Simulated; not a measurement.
# Hg2Ti, PBE: a self-consistent calculation at fixed positions

Program: an electronic-structure code (development build), plane waves with its own PAW datasets. The cell is a known structure type with other elements put in, at an estimated volume. It was generated, and needn't be a real material.

## Input

Lengths are in Å, energies in eV and positions fractional. Keys for the starting density, mixing and convergence are left out.

```yaml
crystal:
  lattice:
    - [-2.179224, 2.179224, 2.912229]
    - [2.179224, -2.179224, 2.912229]
    - [2.179224, 2.179224, -2.912229]
  atoms:
    - { symbol: Hg, position: [0.75, 0.25, 0.5] }
    - { symbol: Hg, position: [0.25, 0.75, 0.5] }
    - { symbol: Ti, position: [0.0, 0.0, 0.0] }
kpoints:
  mp_grid: { grid: [5, 5, 6], shift: [0.5, 0.5, 0.0] }
magnetization:
  spin_polarized: false
scf:
  occupations: { method: fermi_dirac }
  lower_state_search: "off"
hamiltonian:
  pseudopotentials: { kind: paw }
  xc: pbe
basis:
  ecutwfc: 420
```

## Result

- Free energy: -30124.7631 eV per cell, -10041.5877 eV per atom (its zero depends on the PAW datasets)
- Energy extrapolated to zero smearing: -30124.7285 eV per cell
- Valence electrons: 52
- k-points at the start of the run: 48
- Spin: not polarised

Electrons near each atom are the smooth valence density's integral over a sphere (radii in Å: Hg 1.40, Ti 1.40). The spheres may overlap, only waves up to 11 Å⁻¹ are summed, and the values aren't ionic charges.

| Atom | Electrons |
|---|---|
| Hg 1 | 18.93 |
| Hg 2 | 18.93 |
| Ti 3 | 11.27 |

Long-wave Fourier components of the smooth valence density, as its integral over the cell times exp(-iG·r), in electrons:

| h k l | d, Å | Re | Im |
|---|---|---|---|
| 0 1 0 | 3.490 | 8.10 | 0.00 |
| 0 1 -1 | 3.490 | 8.10 | 0.00 |
| 1 0 0 | 3.490 | 8.10 | 0.00 |
| 1 0 -1 | 3.490 | 8.10 | 0.00 |
| 0 0 1 | 3.082 | -18.0 | 0.00 |
| 1 -1 0 | 3.082 | -18.0 | 0.00 |
| 1 1 -1 | 2.912 | -17.1 | 0.00 |
| 1 -1 1 | 2.179 | 22.9 | 0.00 |
| 1 -1 -1 | 2.179 | 22.9 | 0.00 |
| 0 2 -1 | 2.117 | 22.0 | 0.00 |
| 1 1 0 | 2.117 | 22.0 | 0.00 |
| 1 1 -2 | 2.117 | 22.0 | 0.00 |
| 2 0 -1 | 2.117 | 22.0 | 0.00 |
| 0 1 1 | 1.848 | 4.31 | 0.00 |

This state isn't known to be the ground state.
